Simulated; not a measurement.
# YbTl, PBE: a self-consistent calculation at fixed positions

Program: an electronic-structure code (development build), plane waves with its own PAW datasets. The cell is a known structure type with other elements put in, at an estimated volume. It was generated, and needn't be a real material.

## Input

Lengths are in Å, energies in eV and positions fractional. Keys for the starting density, mixing and convergence are left out.

```yaml
crystal:
  lattice:
    - [0.0, 2.906538, 2.906538]
    - [2.906538, 0.0, 2.906538]
    - [2.906538, 2.906538, 0.0]
  atoms:
    - { symbol: Yb, position: [0.0, 0.0, 0.0] }
    - { symbol: Tl, position: [0.5, 0.5, 0.5] }
kpoints:
  mp_grid: { grid: [5, 5, 5], shift: [0.0, 0.0, 0.0] }
magnetization:
  spin_polarized: false
scf:
  occupations: { method: gaussian, width: 0.0313 }
  lower_state_search: "off"
hamiltonian:
  pseudopotentials: { kind: paw }
  xc: pbe
basis:
  ecutwfc: 420
```

## Result

- Free energy: -25238.6376 eV per cell, -12619.3188 eV per atom (its zero depends on the PAW datasets)
- Energy extrapolated to zero smearing: -25238.6351 eV per cell
- Valence electrons: 37
- k-points at the start of the run: 10
- Spin: not polarised

Electrons near each atom are the smooth valence density's integral over a sphere (radii in Å: Yb 1.40, Tl 1.40). The spheres may overlap, only waves up to 11 Å⁻¹ are summed, and the values aren't ionic charges.

| Atom | Electrons |
|---|---|
| Yb 1 | 22.18 |
| Tl 2 | 11.56 |

Long-wave Fourier components of the smooth valence density, as its integral over the cell times exp(-iG·r), in electrons:

| h k l | d, Å | Re | Im |
|---|---|---|---|
| 0 1 0 | 3.356 | 9.76 | 0.00 |
| 1 0 0 | 3.356 | 9.76 | 0.00 |
| 1 1 1 | 3.356 | 9.76 | 0.00 |
| 0 0 1 | 3.356 | 9.76 | 0.00 |
| 0 1 1 | 2.906 | 22.7 | 0.00 |
| 1 0 1 | 2.906 | 22.7 | 0.00 |
| 1 1 0 | 2.906 | 22.7 | 0.00 |
| 1 2 1 | 2.055 | 16.3 | 0.00 |
| 2 1 1 | 2.055 | 16.3 | 0.00 |
| 0 1 -1 | 2.055 | 16.3 | 0.00 |
| 1 0 -1 | 2.055 | 16.3 | 0.00 |
| 1 1 2 | 2.055 | 16.3 | 0.00 |
| 1 -1 0 | 2.055 | 16.3 | 0.00 |
| 0 1 2 | 1.753 | 7.36 | 0.00 |

This state isn't known to be the ground state.
